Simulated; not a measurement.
# Lu4Ba3O9, a composed functional: a self-consistent calculation at fixed positions

Program: an electronic-structure code (development build), plane waves with its own PAW datasets. The cell is strained, with displaced atoms. It was generated, and needn't be a real material.

## Input

Lengths are in Å, energies in eV and positions fractional. Keys for the starting density, mixing and convergence are left out.

```yaml
crystal:
  lattice:
    - [2.974438, 5.160907, -0.021991]
    - [-3.128642, 5.249937, 0.018808]
    - [-0.004426, -3.472796, 8.243858]
  atoms:
    - { symbol: Lu, position: [0.433564, 0.447774, 0.311008] }
    - { symbol: Ba, position: [0.014016, 0.006056, 0.021736] }
    - { symbol: Lu, position: [0.864813, 0.87196, 0.598778] }
    - { symbol: Ba, position: [0.183409, 0.185185, 0.552527] }
    - { symbol: Lu, position: [0.710996, 0.762494, 0.20843] }
    - { symbol: Lu, position: [0.308282, 0.309103, 0.952961] }
    - { symbol: Ba, position: [0.591092, 0.587558, 0.762111] }
    - { symbol: O, position: [0.154764, 0.026274, 0.765478] }
    - { symbol: O, position: [0.601404, 0.150375, 0.79131] }
    - { symbol: O, position: [0.025719, 0.594611, 0.767703] }
    - { symbol: O, position: [0.128549, 0.568331, 0.418864] }
    - { symbol: O, position: [0.73381, 0.090015, 0.400877] }
    - { symbol: O, position: [0.552938, 0.717179, 0.404382] }
    - { symbol: O, position: [0.052014, 0.478721, 0.104321] }
    - { symbol: O, position: [0.569666, 0.069768, 0.102286] }
    - { symbol: O, position: [0.476941, 0.576665, 0.109222] }
kpoints:
  mp_grid: { grid: [4, 4, 3], shift: [0.0, 0.0, 0.0] }
magnetization:
  spin_polarized: false
scf:
  occupations: { method: fermi_dirac }
  lower_state_search: "off"
hamiltonian:
  pseudopotentials: { kind: paw }
  xc: { exchange: { pbe: 0.6, slater: 0.4 }, correlation: pbe }
basis:
  ecutwfc: 420
```

## Result

- Free energy: -81042.5196 eV per cell, -5065.1575 eV per atom (its zero depends on the PAW datasets)
- Energy extrapolated to zero smearing: -81042.5196 eV per cell
- Valence electrons: 184
- k-points at the start of the run: 26
- Spin: not polarised

Electrons near each atom are the smooth valence density's integral over a sphere (radii in Å: Lu 1.40, Ba 1.40, O 0.95). The spheres may overlap, only waves up to 11 Å⁻¹ are summed, and the values aren't ionic charges.

| Atom | Electrons |
|---|---|
| Lu 1 | 23.51 |
| Ba 2 | 7.41 |
| Lu 3 | 23.03 |
| Ba 4 | 7.47 |
| Lu 5 | 23.41 |
| Lu 6 | 23.51 |
| Ba 7 | 7.38 |
| O 8 | 5.66 |
| O 9 | 5.62 |
| O 10 | 5.63 |
| O 11 | 5.65 |
| O 12 | 5.66 |
| O 13 | 5.70 |
| O 14 | 5.71 |
| O 15 | 5.76 |
| O 16 | 5.73 |

Long-wave Fourier components of the smooth valence density, as its integral over the cell times exp(-iG·r), in electrons:

| h k l | d, Å | Re | Im |
|---|---|---|---|
| 0 0 1 | 8.242 | 3.55 | -17.0 |
| 0 1 0 | 5.224 | -10.8 | 8.96 |
| 1 1 -1 | 5.093 | -18.3 | -7.40 |
| 1 0 0 | 5.074 | -17.7 | 5.95 |
| 0 1 -1 | 4.876 | -23.5 | -48.9 |
| 1 0 -1 | 4.811 | -23.3 | -52.7 |
| 1 1 0 | 4.795 | -23.4 | 47.4 |
| 0 0 2 | 4.121 | -9.13 | -3.82 |
| 0 1 1 | 4.060 | 3.89 | 2.45 |
| 1 1 -2 | 3.983 | -1.62 | -6.09 |
| 1 0 1 | 3.955 | -1.10 | 11.4 |
| 0 1 -2 | 3.606 | -16.4 | 2.01 |
| 1 0 -2 | 3.604 | -11.3 | 1.82 |
| 1 1 1 | 3.583 | -17.7 | -5.50 |

This state isn't known to be the ground state.
